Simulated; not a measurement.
# Ge2W, LDA with spin-orbit coupling: a self-consistent calculation at fixed positions

Program: an electronic-structure code (development build), plane waves with its own PAW datasets. The cell is strained, with displaced atoms. It was generated, and needn't be a real material.

## Input

Lengths are in Å, energies in eV and positions fractional. Keys for the starting density, mixing and convergence are left out.

```yaml
crystal:
  lattice:
    - [0.014085, 3.347655, -0.000601]
    - [3.384877, 0.014085, 0.006542]
    - [1.691411, 1.681611, -4.132439]
  atoms:
    - { symbol: Ge, position: [0.296696, 0.355312, 0.324825] }
    - { symbol: Ge, position: [0.632539, 0.678957, 0.648691] }
    - { symbol: W, position: [0.026553, 0.006679, 0.029278] }
kpoints:
  mp_grid: { grid: [6, 6, 4], shift: [0.0, 0.5, 0.5] }
magnetization:
  noncollinear: true
  spin_orbit: true
scf:
  occupations: { method: fermi_dirac }
hamiltonian:
  pseudopotentials: { kind: paw_fr }
  xc: lda
basis:
  ecutwfc: 420
```

## Result

- Free energy: -18584.7020 eV per cell, -6194.9007 eV per atom (its zero depends on the PAW datasets)
- Energy extrapolated to zero smearing: -18584.6887 eV per cell
- Valence electrons: 42
- k-points at the start of the run: 72
- Spin: spinor wavefunctions, with every site's spin moment under 0.01 μB

Electrons near each atom are the smooth valence density's integral over a sphere (radii in Å: Ge 1.40, W 1.40). The spheres may overlap, only waves up to 11 Å⁻¹ are summed, and the values aren't ionic charges.

| Atom | Electrons |
|---|---|
| Ge 1 | 13.39 |
| Ge 2 | 13.24 |
| W 3 | 12.55 |

Long-wave Fourier components of the smooth valence density, as its integral over the cell times exp(-iG·r), in electrons:

| h k l | d, Å | Re | Im |
|---|---|---|---|
| 0 0 1 | 4.135 | -2.15 | -2.82 |
| 0 1 0 | 3.137 | -2.64 | 0.80 |
| 0 1 1 | 3.128 | -1.33 | -1.52 |
| 1 0 1 | 3.103 | -1.88 | -5.55 |
| 1 0 0 | 3.103 | -1.95 | -3.47 |
| 1 1 1 | 2.390 | 21.3 | 1.21 |
| 1 -1 0 | 2.370 | 21.0 | 4.71 |
| 0 1 -1 | 2.142 | 19.4 | -2.29 |
| 0 1 2 | 2.134 | 19.2 | -0.84 |
| 1 0 2 | 2.128 | 17.9 | 3.60 |
| 1 0 -1 | 2.128 | 19.5 | 2.22 |
| 1 1 0 | 2.072 | -3.10 | -1.66 |
| 0 0 2 | 2.068 | -2.88 | -2.57 |
| 1 1 2 | 2.067 | -4.75 | -4.64 |

This state isn't known to be the ground state.
